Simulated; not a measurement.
# Mn2F4Ni2Si6Y2, a composed functional: a self-consistent calculation at fixed positions

Program: an electronic-structure code (development build), plane waves with its own PAW datasets. The cell is a stack of two films. It was generated, and needn't be a real material.

## Input

Lengths are in Å, energies in eV and positions fractional. Keys for the starting density, mixing and convergence are left out.

```yaml
crystal:
  lattice:
    - [4.531671, -0.044366, 0.075623]
    - [0.036818, -3.705388, -0.003074]
    - [0.269002, 0.013174, 16.225893]
  atoms:
    - { symbol: Mn, position: [0.707472, 0.42219, 0.183141] }
    - { symbol: Mn, position: [0.227125, 0.958561, 0.033489] }
    - { symbol: F, position: [0.039945, 0.317884, 0.268952] }
    - { symbol: F, position: [0.956138, 0.894745, 0.104432] }
    - { symbol: F, position: [0.457815, 0.401046, 0.087254] }
    - { symbol: F, position: [0.505372, 0.857282, 0.242413] }
    - { symbol: Ni, position: [0.036574, 0.490012, 0.486879] }
    - { symbol: Si, position: [0.985489, 0.070628, 0.415298] }
    - { symbol: "Y", position: [0.482212, 0.012695, 0.546828] }
    - { symbol: Si, position: [0.53463, 0.558131, 0.410476] }
    - { symbol: Si, position: [0.506162, 0.519078, 0.695225] }
    - { symbol: Ni, position: [0.521482, 0.485428, 0.833486] }
    - { symbol: Si, position: [0.991309, 0.522581, 0.624093] }
    - { symbol: "Y", position: [0.982881, 0.067384, 0.778252] }
    - { symbol: Si, position: [0.486761, 0.979476, 0.896265] }
    - { symbol: Si, position: [0.09089, 0.51488, 0.905661] }
kpoints:
  mp_grid: { grid: [4, 5, 2], shift: [0.0, 0.5, 0.0] }
magnetization:
  spin_polarized: false
scf:
  occupations: { method: fermi_dirac }
  lower_state_search: "off"
hamiltonian:
  pseudopotentials: { kind: paw }
  xc: { exchange: pbe, correlation: pbe }
basis:
  ecutwfc: 420
```

## Result

- Free energy: -34218.8082 eV per cell, -2138.6755 eV per atom (its zero depends on the PAW datasets)
- Energy extrapolated to zero smearing: -34218.4353 eV per cell
- Valence electrons: 140
- k-points at the start of the run: 22
- Spin: not polarised

Electrons near each atom are the smooth valence density's integral over a sphere (radii in Å: Mn 1.40, F 0.96, Ni 1.38, Si 1.40, Y 1.40). The spheres may overlap, only waves up to 11 Å⁻¹ are summed, and the values aren't ionic charges.

| Atom | Electrons |
|---|---|
| Mn 1 | 14.01 |
| Mn 2 | 14.94 |
| F 3 | 6.59 |
| F 4 | 6.77 |
| F 5 | 6.66 |
| F 6 | 6.59 |
| Ni 7 | 18.23 |
| Si 8 | 3.52 |
| Y 9 | 8.96 |
| Si 10 | 3.07 |
| Si 11 | 3.40 |
| Ni 12 | 18.41 |
| Si 13 | 3.40 |
| Y 14 | 9.02 |
| Si 15 | 3.86 |
| Si 16 | 3.38 |

Long-wave Fourier components of the smooth valence density, as its integral over the cell times exp(-iG·r), in electrons:

| h k l | d, Å | Re | Im |
|---|---|---|---|
| 0 0 1 | 16.219 | 9.93 | -3.98 |
| 0 0 2 | 8.110 | 4.91 | -5.22 |
| 0 0 3 | 5.406 | -42.2 | -7.67 |
| 1 0 0 | 4.529 | -2.37 | -3.79 |
| 1 0 1 | 4.400 | -11.4 | -11.4 |
| 1 0 -1 | 4.325 | -21.9 | 4.84 |
| 0 0 4 | 4.055 | 17.6 | -18.5 |
| 1 0 2 | 4.011 | 17.6 | -25.8 |
| 1 0 -2 | 3.899 | 11.4 | -20.7 |
| 0 1 0 | 3.705 | -18.7 | -7.79 |
| 0 1 -1 | 3.614 | 12.0 | 3.19 |
| 0 1 1 | 3.610 | 9.47 | 0.78 |
| 1 0 3 | 3.530 | -0.27 | -32.2 |
| 1 0 -3 | 3.416 | 13.3 | -4.86 |

This state isn't known to be the ground state.
